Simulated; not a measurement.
# NdPbPd, PBE: a self-consistent calculation at fixed positions

Program: an electronic-structure code (development build), plane waves with its own PAW datasets. The cell is a known structure type with other elements put in, at an estimated volume. It was generated, and needn't be a real material.

## Input

Lengths are in Å, energies in eV and positions fractional. Keys for the starting density, mixing and convergence are left out.

```yaml
crystal:
  lattice:
    - [0.0, 3.29786474, 3.29786474]
    - [3.29786474, 0.0, 3.29786474]
    - [3.29786474, 3.29786474, 0.0]
  atoms:
    - { symbol: Nd, position: [0.5, 0.5, 0.5], spin: 3, spin_axis: [1.0, 0.0, 0.0] }
    - { symbol: Pb, position: [0.0, 0.0, 0.0] }
    - { symbol: Pd, position: [0.25, 0.25, 0.25], spin: 1, spin_axis: [1.0, 0.0, 0.0] }
kpoints:
  mp_grid: { grid: [5, 5, 5], shift: [0.0, 0.0, 0.0] }
magnetization:
  noncollinear: true
  spin_orbit: false
  spin_spiral: { q: [0.0, 0.0, 0.5] }
scf:
  occupations: { method: gaussian, width: 0.0859 }
hamiltonian:
  pseudopotentials: { kind: paw }
  xc: pbe
basis:
  ecutwfc: 420
```

## Result

- Free energy: -26211.7527 eV per cell, -8737.2509 eV per atom (its zero depends on the PAW datasets)
- Energy extrapolated to zero smearing: -26211.7425 eV per cell
- Valence electrons: 46
- k-points at the start of the run: 19
- Spin: spinor wavefunctions

Electrons near each atom are the smooth valence density's integral over a sphere (radii in Å: Nd 1.40, Pb 1.40, Pd 1.40). The spheres may overlap, only waves up to 11 Å⁻¹ are summed, and the values aren't ionic charges. The spin moments are the program's own, under a smooth weight round each atom that overlaps its neighbours', so an atom can show some of a neighbour's spin and they needn't add up to the total. Each is in the spiral's frame at its atom.

| Atom | Electrons | Spin moment (x, y, z), μB |
|---|---|---|
| Nd 1 | 11.66 | 2.96, -0.03, 0.00 |
| Pb 2 | 12.23 | 0.00, 0.04, 0.00 |
| Pd 3 | 17.49 | 0.01, 0.01, 0.00 |

Long-wave Fourier components of the smooth valence density, as the integral over the cell of the density times exp(-iG·r), in electrons:

| h k l | d, Å | Re | Im |
|---|---|---|---|
| 0 0 1 | 3.808 | 0.82 | -13.7 |
| 0 1 0 | 3.808 | 0.83 | -13.7 |
| 1 0 0 | 3.808 | 0.83 | -13.7 |
| 1 1 1 | 3.808 | 0.83 | 13.7 |
| 0 1 1 | 3.298 | 3.04 | -0.01 |
| 1 0 1 | 3.298 | 3.04 | -0.01 |
| 1 1 0 | 3.298 | 3.04 | 0.01 |
| 0 1 -1 | 2.332 | 18.9 | -0.01 |
| 1 0 -1 | 2.332 | 18.9 | -0.01 |
| 1 1 2 | 2.332 | 18.9 | 0.01 |
| 1 2 1 | 2.332 | 19.0 | 0.00 |
| 1 -1 0 | 2.332 | 19.0 | 0.00 |
| 2 1 1 | 2.332 | 19.0 | 0.00 |
| 0 1 2 | 1.989 | 1.04 | 7.25 |

This state isn't known to be the ground state. An open f shell has many self-consistent states, and a run often ends in a higher one.
